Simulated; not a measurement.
# MgAu, BLYP: a self-consistent calculation at fixed positions

Program: an electronic-structure code (development build), plane waves with its own PAW datasets. The cell is a known structure type with other elements put in, then strained and with its atoms displaced. It was generated, and needn't be a real material.

## Input

Lengths are in Å, energies in eV and positions fractional. Keys for the starting density, mixing and convergence are left out.

```yaml
crystal:
  lattice:
    - [3.418686, -0.026243, 0.040466]
    - [-0.026243, 3.259372, -0.009712]
    - [0.040466, -0.009712, 3.327704]
  atoms:
    - { symbol: Mg, position: [0.001086, 0.024351, 0.994229] }
    - { symbol: Au, position: [0.510392, 0.51507, 0.488049] }
kpoints:
  mp_grid: { grid: [5, 6, 5], shift: [0.5, 0.5, 0.5] }
magnetization:
  spin_polarized: false
scf:
  occupations: { method: fermi_dirac }
  lower_state_search: "off"
hamiltonian:
  pseudopotentials: { kind: paw }
  xc: blyp
basis:
  ecutwfc: 420
```

## Result

- Free energy: -15104.2253 eV per cell, -7552.1126 eV per atom (its zero depends on the PAW datasets)
- Energy extrapolated to zero smearing: -15104.2191 eV per cell
- Valence electrons: 29
- k-points at the start of the run: 75
- Spin: not polarised

Electrons near each atom are the smooth valence density's integral over a sphere (radii in Å: Mg 1.40, Au 1.40). The spheres may overlap, only waves up to 11 Å⁻¹ are summed, and the values aren't ionic charges.

| Atom | Electrons |
|---|---|
| Mg 1 | 8.97 |
| Au 2 | 17.88 |

Long-wave Fourier components of the smooth valence density, as its integral over the cell times exp(-iG·r), in electrons:

| h k l | d, Å | Re | Im |
|---|---|---|---|
| 1 0 0 | 3.418 | -5.51 | 0.81 |
| 0 0 1 | 3.327 | -5.35 | -0.70 |
| 0 1 0 | 3.259 | -5.26 | 0.06 |
| 1 0 1 | 2.413 | 15.6 | 0.28 |
| 1 -1 0 | 2.377 | 15.3 | 1.19 |
| 1 0 -1 | 2.356 | 15.2 | -1.53 |
| 1 1 0 | 2.340 | 15.0 | -2.41 |
| 0 1 -1 | 2.335 | 14.9 | -2.68 |
| 0 1 1 | 2.322 | 15.0 | -0.90 |
| 1 -1 1 | 1.953 | -1.10 | 0.33 |
| 1 1 1 | 1.925 | -0.94 | -0.14 |
| 1 -1 -1 | 1.915 | -0.91 | 0.91 |
| 1 1 -1 | 1.903 | -0.76 | 0.41 |
| 2 0 0 | 1.709 | 10.3 | -0.74 |

This state isn't known to be the ground state.
